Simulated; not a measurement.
# TeTiO3, r2SCAN0: a self-consistent calculation at fixed positions

Program: an electronic-structure code (development build), plane waves with its own PAW datasets. The cell is a known structure type with other elements put in, then strained and with its atoms displaced. It was generated, and needn't be a real material.

## Input

Lengths are in Å, energies in eV and positions fractional. Keys for the starting density, mixing and convergence are left out.

```yaml
crystal:
  lattice:
    - [2.776475, 2.807426, -0.000468]
    - [2.773341, -2.804329, 0.000987]
    - [-0.00037, 0.001025, -3.956994]
  atoms:
    - { symbol: Te, position: [0.4987, 0.499447, 0.986982], spin: 0.0 }
    - { symbol: Ti, position: [0.019695, 0.997063, 0.46855], spin: 1.0 }
    - { symbol: O, position: [0.919394, 0.962804, 0.048979], spin: 0.0 }
    - { symbol: O, position: [0.563957, 0.976293, 0.509978], spin: 0.0 }
    - { symbol: O, position: [0.991104, 0.465782, 0.54119], spin: 0.0 }
kpoints:
  mp_grid: { grid: [5, 5, 5], shift: [0, 0, 0] }
magnetization:
  spin_polarized: true
scf:
  occupations: { method: fermi_dirac }
hamiltonian:
  pseudopotentials: { kind: paw }
  xc: r2scan0
basis:
  ecutwfc: 500
```

## Result

- Free energy: -11200.8685 eV per cell, -2240.1737 eV per atom (its zero depends on the PAW datasets)
- Energy extrapolated to zero smearing: -11200.8650 eV per cell
- Valence electrons: 46
- k-points at the start of the run: 63
- Spin: collinear
- Total spin moment of the cell: about 2.0 μB

Electrons near each atom are the smooth valence density's integral over a sphere (radii in Å: Te 1.40, Ti 1.40, O 0.95). The spheres may overlap, only waves up to 11 Å⁻¹ are summed, and the values aren't ionic charges. The spin moments are the program's own, from other spheres that don't overlap.

| Atom | Electrons | Spin moment, μB |
|---|---|---|
| Te 1 | 13.66 | 0.68 |
| Ti 2 | 12.34 | 0.05 |
| O 3 | 5.79 | 0.09 |
| O 4 | 5.76 | 0.20 |
| O 5 | 5.72 | 0.10 |

Long-wave Fourier components of the smooth valence density, as its integral over the cell times exp(-iG·r), in electrons:

| h k l | d, Å | Re | Im |
|---|---|---|---|
| 0 0 1 | 3.957 | -2.44 | -0.70 |
| 1 0 0 | 3.948 | 2.01 | 3.67 |
| 0 1 0 | 3.944 | 2.35 | 0.96 |
| 1 -1 0 | 2.806 | 11.5 | 3.27 |
| 1 0 1 | 2.795 | -11.5 | -1.59 |
| 1 0 -1 | 2.795 | -12.1 | 3.09 |
| 0 1 -1 | 2.794 | -11.9 | 5.21 |
| 0 1 1 | 2.793 | -10.9 | -3.06 |
| 1 1 0 | 2.775 | 10.3 | 2.28 |
| 1 -1 1 | 2.289 | 11.3 | -3.45 |
| 1 -1 -1 | 2.288 | 11.5 | 1.94 |
| 1 1 -1 | 2.272 | 10.2 | 5.43 |
| 1 1 1 | 2.272 | 11.9 | 0.55 |
| 0 0 2 | 1.978 | 18.2 | -0.86 |

This state isn't known to be the ground state. A hybrid can settle in a wrong state on a partly filled d or f shell, so these values are doubtful.
